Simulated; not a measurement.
# Ga17N18, PBE: a self-consistent calculation at fixed positions

Program: an electronic-structure code (development build), plane waves with its own PAW datasets. The cell is a crystal's, with a point defect. It was generated, and needn't be a real material.

## Input

Lengths are in Å, energies in eV and positions fractional. Keys for the starting density, mixing and convergence are left out.

```yaml
crystal:
  lattice:
    - [9.67262392, 0.0, 0.0]
    - [-4.83631196, 8.37673803, 0.0]
    - [0.0, 0.0, 5.20709588]
  atoms:
    - { symbol: Ga, position: [0.111111111, 0.222222222, 0.0] }
    - { symbol: Ga, position: [0.111111111, 0.555555556, 0.0] }
    - { symbol: Ga, position: [0.444444444, 0.888888889, 0.0] }
    - { symbol: Ga, position: [0.444444444, 0.222222222, 0.0] }
    - { symbol: Ga, position: [0.444444444, 0.555555556, 0.0] }
    - { symbol: Ga, position: [0.777777778, 0.888888889, 0.0] }
    - { symbol: Ga, position: [0.777777778, 0.222222222, 0.0] }
    - { symbol: Ga, position: [0.777777778, 0.555555556, 0.0] }
    - { symbol: Ga, position: [0.222222222, 0.777777778, 0.5] }
    - { symbol: Ga, position: [0.222222222, 0.111111111, 0.5] }
    - { symbol: Ga, position: [0.222222222, 0.444444444, 0.5] }
    - { symbol: Ga, position: [0.555555556, 0.777777778, 0.5] }
    - { symbol: Ga, position: [0.555555556, 0.111111111, 0.5] }
    - { symbol: Ga, position: [0.555555556, 0.444444444, 0.5] }
    - { symbol: Ga, position: [0.888888889, 0.777777778, 0.5] }
    - { symbol: Ga, position: [0.888888889, 0.111111111, 0.5] }
    - { symbol: Ga, position: [0.888888889, 0.444444444, 0.5] }
    - { symbol: "N", position: [0.111111111, 0.888888889, 0.379], spin: 0.5 }
    - { symbol: "N", position: [0.111111111, 0.222222222, 0.379] }
    - { symbol: "N", position: [0.111111111, 0.555555556, 0.379] }
    - { symbol: "N", position: [0.444444444, 0.888888889, 0.379] }
    - { symbol: "N", position: [0.444444444, 0.222222222, 0.379] }
    - { symbol: "N", position: [0.444444444, 0.555555556, 0.379] }
    - { symbol: "N", position: [0.777777778, 0.888888889, 0.379] }
    - { symbol: "N", position: [0.777777778, 0.222222222, 0.379] }
    - { symbol: "N", position: [0.777777778, 0.555555556, 0.379] }
    - { symbol: "N", position: [0.222222222, 0.777777778, 0.879], spin: 0.5 }
    - { symbol: "N", position: [0.222222222, 0.111111111, 0.879], spin: 0.5 }
    - { symbol: "N", position: [0.222222222, 0.444444444, 0.879] }
    - { symbol: "N", position: [0.555555556, 0.777777778, 0.879] }
    - { symbol: "N", position: [0.555555556, 0.111111111, 0.879] }
    - { symbol: "N", position: [0.555555556, 0.444444444, 0.879] }
    - { symbol: "N", position: [0.888888889, 0.777777778, 0.879], spin: 0.5 }
    - { symbol: "N", position: [0.888888889, 0.111111111, 0.879] }
    - { symbol: "N", position: [0.888888889, 0.444444444, 0.879] }
kpoints:
  mp_grid: { grid: [2, 2, 4], shift: [0.0, 0.0, 0.5] }
magnetization:
  spin_polarized: true
scf:
  occupations: { method: fermi_dirac, width: 0.0909 }
hamiltonian:
  pseudopotentials: { kind: paw }
  xc: pbe
basis:
  ecutwfc: 420
total_charge: -1
```

## Result

- Free energy: -71223.0392 eV per cell, -2034.9440 eV per atom (its zero depends on the PAW datasets)
- Energy extrapolated to zero smearing: -71223.0012 eV per cell
- Valence electrons: 312
- k-points at the start of the run: 4
- Spin: collinear

Electrons near each atom are the smooth valence density's integral over a sphere (radii in Å: Ga 1.40, N 1.02). The spheres may overlap, only waves up to 11 Å⁻¹ are summed, and the values aren't ionic charges. The spin moments are the program's own, from other spheres that don't overlap.

| Atom | Electrons | Spin moment, μB |
|---|---|---|
| Ga 1 | 12.85 | 0.00 |
| Ga 2 | 12.85 | 0.00 |
| Ga 3 | 12.85 | 0.00 |
| Ga 4 | 12.85 | 0.00 |
| Ga 5 | 12.85 | 0.00 |
| Ga 6 | 12.85 | 0.00 |
| Ga 7 | 12.87 | 0.00 |
| Ga 8 | 12.85 | 0.00 |
| Ga 9 | 12.84 | 0.00 |
| Ga 10 | 12.84 | 0.00 |
| Ga 11 | 12.87 | 0.00 |
| Ga 12 | 12.87 | 0.00 |
| Ga 13 | 12.87 | 0.00 |
| Ga 14 | 12.87 | 0.00 |
| Ga 15 | 12.84 | 0.00 |
| Ga 16 | 12.87 | 0.00 |
| Ga 17 | 12.87 | 0.00 |
| N 18 | 4.75 | 0.48 |
| N 19 | 4.99 | 0.01 |
| N 20 | 4.99 | 0.01 |
| N 21 | 4.99 | 0.01 |
| N 22 | 4.99 | 0.01 |
| N 23 | 4.99 | 0.00 |
| N 24 | 4.99 | 0.01 |
| N 25 | 4.99 | 0.00 |
| N 26 | 4.99 | 0.01 |
| N 27 | 4.79 | 0.31 |
| N 28 | 4.79 | 0.31 |
| N 29 | 4.98 | 0.04 |
| N 30 | 4.98 | 0.04 |
| N 31 | 4.99 | 0.00 |
| N 32 | 4.98 | 0.04 |
| N 33 | 4.79 | 0.31 |
| N 34 | 4.99 | 0.00 |
| N 35 | 4.99 | 0.00 |

Long-wave Fourier components of the smooth valence density, as its integral over the cell times exp(-iG·r), in electrons:

| h k l | d, Å | Re | Im |
|---|---|---|---|
| 0 1 0 | 8.377 | -9.24 | -7.75 |
| 1 0 0 | 8.377 | -9.24 | 7.75 |
| 1 -1 0 | 8.377 | -2.09 | 11.9 |
| 0 0 1 | 5.207 | -11.0 | 0.08 |
| 1 1 0 | 4.836 | -10.9 | 0.00 |
| 1 -2 0 | 4.836 | 5.44 | 9.43 |
| 2 -1 0 | 4.836 | 5.44 | 9.43 |
| 0 1 1 | 4.422 | -8.07 | -6.73 |
| 0 1 -1 | 4.422 | -8.01 | -6.77 |
| 1 0 1 | 4.422 | -8.01 | 6.77 |
| 1 0 -1 | 4.422 | -8.07 | 6.73 |
| 1 -1 1 | 4.422 | -1.80 | 10.4 |
| 1 -1 -1 | 4.422 | -1.86 | 10.3 |
| 0 2 0 | 4.188 | -1.86 | -10.2 |

This state isn't known to be the ground state.
